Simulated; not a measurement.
# Se2HgNi2, PBE: a self-consistent calculation at fixed positions

Program: an electronic-structure code (development build), plane waves with its own PAW datasets. The cell is a known structure type with other elements put in, at an estimated volume. It was generated, and needn't be a real material.

## Input

Lengths are in Å, energies in eV and positions fractional. Keys for the starting density, mixing and convergence are left out.

```yaml
crystal:
  lattice:
    - [0.0, 3.804869, 0.0]
    - [3.804869, 0.0, 0.0]
    - [1.902435, 1.902435, -6.563105]
  atoms:
    - { symbol: Se, position: [0.36, 0.36, 0.28] }
    - { symbol: Se, position: [0.64, 0.64, 0.72] }
    - { symbol: Hg, position: [0.0, 0.0, 0.0] }
    - { symbol: Ni, position: [0.75, 0.25, 0.5] }
    - { symbol: Ni, position: [0.25, 0.75, 0.5] }
kpoints:
  mp_grid: { grid: [5, 5, 3], shift: [0.0, 0.0, 0.0] }
magnetization:
  spin_polarized: false
scf:
  occupations: { method: cold, width: 0.0956 }
  lower_state_search: "off"
hamiltonian:
  pseudopotentials: { kind: paw }
  xc: pbe
basis:
  ecutwfc: 420
```

## Result

- Free energy: -36431.6725 eV per cell, -7286.3345 eV per atom (its zero depends on the PAW datasets)
- Energy extrapolated to zero smearing: -36431.6743 eV per cell
- Valence electrons: 88
- k-points at the start of the run: 24
- Spin: not polarised

Electrons near each atom are the smooth valence density's integral over a sphere (radii in Å: Se 1.40, Hg 1.40, Ni 1.38). The spheres may overlap, only waves up to 11 Å⁻¹ are summed, and the values aren't ionic charges.

| Atom | Electrons |
|---|---|
| Se 1 | 15.08 |
| Se 2 | 15.08 |
| Hg 3 | 18.54 |
| Ni 4 | 17.80 |
| Ni 5 | 17.80 |

Long-wave Fourier components of the smooth valence density, as its integral over the cell times exp(-iG·r), in electrons:

| h k l | d, Å | Re | Im |
|---|---|---|---|
| 0 0 1 | 6.563 | -21.1 | 0.00 |
| 0 1 0 | 3.654 | -0.99 | 0.00 |
| 0 1 1 | 3.654 | -0.99 | 0.00 |
| 1 0 0 | 3.654 | -0.99 | 0.00 |
| 1 0 1 | 3.654 | -0.99 | 0.00 |
| 0 0 2 | 3.282 | 20.5 | 0.00 |
| 0 1 2 | 2.871 | 30.5 | 0.00 |
| 0 1 -1 | 2.871 | 30.5 | 0.00 |
| 1 0 2 | 2.871 | 30.5 | 0.00 |
| 1 0 -1 | 2.871 | 30.5 | 0.00 |
| 1 1 1 | 2.690 | 5.77 | 0.00 |
| 1 -1 0 | 2.690 | 5.76 | 0.00 |
| 1 1 0 | 2.489 | 31.4 | 0.00 |
| 1 1 2 | 2.489 | 31.4 | 0.00 |

This state isn't known to be the ground state.
